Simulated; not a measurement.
# GeSiOs2Ho, PBE: a self-consistent calculation at fixed positions

Program: an electronic-structure code (development build), plane waves with its own PAW datasets. The cell is a crystal's, with a point defect. It was generated, and needn't be a real material.

## Input

Lengths are in Å, energies in eV and positions fractional. Keys for the starting density, mixing and convergence are left out.

```yaml
crystal:
  lattice:
    - [0.101178, 4.074323, 0.023079]
    - [3.939925, 0.101178, -0.116128]
    - [2.156635, 2.060705, -4.889621]
  atoms:
    - { symbol: Ge, position: [0.349834, 0.389652, 0.275909] }
    - { symbol: Si, position: [0.703688, 0.679487, 0.70954] }
    - { symbol: Os, position: [0.743404, 0.279811, 0.544598] }
    - { symbol: Os, position: [0.231142, 0.810926, 0.475015] }
    - { symbol: Ho, position: [0.048542, 0.944297, 0.017117] }
kpoints:
  mp_grid: { grid: [5, 5, 4], shift: [0.5, 0.5, 0.0] }
magnetization:
  spin_polarized: false
scf:
  occupations: { method: fermi_dirac }
  lower_state_search: "off"
hamiltonian:
  pseudopotentials: { kind: paw }
  xc: pbe
basis:
  ecutwfc: 420
```

## Result

- Free energy: -39014.4825 eV per cell, -7802.8965 eV per atom (its zero depends on the PAW datasets)
- Energy extrapolated to zero smearing: -39014.1413 eV per cell
- Valence electrons: 71
- k-points at the start of the run: 51
- Spin: not polarised

Electrons near each atom are the smooth valence density's integral over a sphere (radii in Å: Ge 1.40, Si 1.40, Os 1.40, Ho 1.40). The spheres may overlap, only waves up to 11 Å⁻¹ are summed, and the values aren't ionic charges.

| Atom | Electrons |
|---|---|
| Ge 1 | 14.38 |
| Si 2 | 5.30 |
| Os 3 | 15.63 |
| Os 4 | 15.82 |
| Ho 5 | 19.15 |

Long-wave Fourier components of the smooth valence density, as its integral over the cell times exp(-iG·r), in electrons:

| h k l | d, Å | Re | Im |
|---|---|---|---|
| 0 0 1 | 4.837 | -10.3 | -9.61 |
| 1 0 0 | 3.770 | 8.81 | -11.7 |
| 1 0 1 | 3.734 | -0.71 | 0.39 |
| 0 1 1 | 3.718 | 10.7 | 11.0 |
| 0 1 0 | 3.571 | 7.40 | -0.60 |
| 1 1 1 | 2.903 | 6.71 | 2.27 |
| 1 -1 0 | 2.758 | 4.48 | -11.7 |
| 0 1 2 | 2.567 | 16.1 | 6.51 |
| 1 0 -1 | 2.544 | 22.8 | -5.93 |
| 1 1 2 | 2.526 | 22.8 | -14.3 |
| 1 0 2 | 2.511 | 24.6 | -1.54 |
| 1 1 0 | 2.453 | 24.6 | 5.85 |
| 1 -1 -1 | 2.449 | 19.2 | 7.27 |
| 0 1 -1 | 2.425 | 12.9 | 0.54 |

This state isn't known to be the ground state.
